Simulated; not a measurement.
# S4Tl3Ta, PBE: a self-consistent calculation at fixed positions

Program: an electronic-structure code (development build), plane waves with its own PAW datasets. The cell matches entry 2310548 of the Crystallography Open Database, at 1.042 times its volume per atom.

## Input

Lengths are in Å, energies in eV and positions fractional. Keys for the starting density, mixing and convergence are left out.

```yaml
crystal:
  lattice:
    - [-3.888071, 3.888071, 3.888071]
    - [3.888071, -3.888071, 3.888071]
    - [3.888071, 3.888071, -3.888071]
  atoms:
    - { symbol: S, position: [0.36, 0.36, 0.36] }
    - { symbol: S, position: [0.64, 0.0, 0.0] }
    - { symbol: S, position: [0.0, 0.0, 0.64] }
    - { symbol: S, position: [0.0, 0.64, 0.0] }
    - { symbol: Tl, position: [0.0, 0.5, 0.5] }
    - { symbol: Tl, position: [0.5, 0.0, 0.5] }
    - { symbol: Tl, position: [0.5, 0.5, 0.0] }
    - { symbol: Ta, position: [0.0, 0.0, 0.0] }
kpoints:
  mp_grid: { grid: [4, 4, 4], shift: [0.5, 0.5, 0.5] }
magnetization:
  spin_polarized: false
scf:
  occupations: { method: fermi_dirac }
  lower_state_search: "off"
hamiltonian:
  pseudopotentials: { kind: paw }
  xc: pbe
basis:
  ecutwfc: 420
```

## Result

- Free energy: -47877.8893 eV per cell, -5984.7362 eV per atom (its zero depends on the PAW datasets)
- Energy extrapolated to zero smearing: -47877.8893 eV per cell
- Valence electrons: 76
- k-points at the start of the run: 6
- Spin: not polarised

Electrons near each atom are the smooth valence density's integral over a sphere (radii in Å: S 1.32, Tl 1.40, Ta 1.40). The spheres may overlap, only waves up to 11 Å⁻¹ are summed, and the values aren't ionic charges.

| Atom | Electrons |
|---|---|
| S 1 | 5.23 |
| S 2 | 5.23 |
| S 3 | 5.23 |
| S 4 | 5.23 |
| Tl 5 | 11.14 |
| Tl 6 | 11.14 |
| Tl 7 | 11.14 |
| Ta 8 | 11.04 |

Long-wave Fourier components of the smooth valence density, as its integral over the cell times exp(-iG·r), in electrons:

| h k l | d, Å | Re | Im |
|---|---|---|---|
| 0 0 1 | 5.499 | 3.22 | 0.00 |
| 0 1 0 | 5.499 | 3.22 | 0.00 |
| 0 1 -1 | 5.499 | 3.22 | 0.00 |
| 1 0 0 | 5.499 | 3.22 | 0.00 |
| 1 0 -1 | 5.499 | 3.22 | 0.00 |
| 1 -1 0 | 5.499 | 3.22 | 0.00 |
| 1 1 -1 | 3.888 | 24.7 | 0.00 |
| 1 -1 1 | 3.888 | 24.7 | 0.00 |
| 1 -1 -1 | 3.888 | 24.7 | 0.00 |
| 0 1 1 | 3.175 | -1.87 | 7.36 |
| 0 1 -2 | 3.175 | -1.87 | 7.36 |
| 0 2 -1 | 3.175 | -1.87 | -7.36 |
| 1 0 1 | 3.175 | -1.87 | 7.36 |
| 1 0 -2 | 3.175 | -1.87 | 7.36 |

This state isn't known to be the ground state.
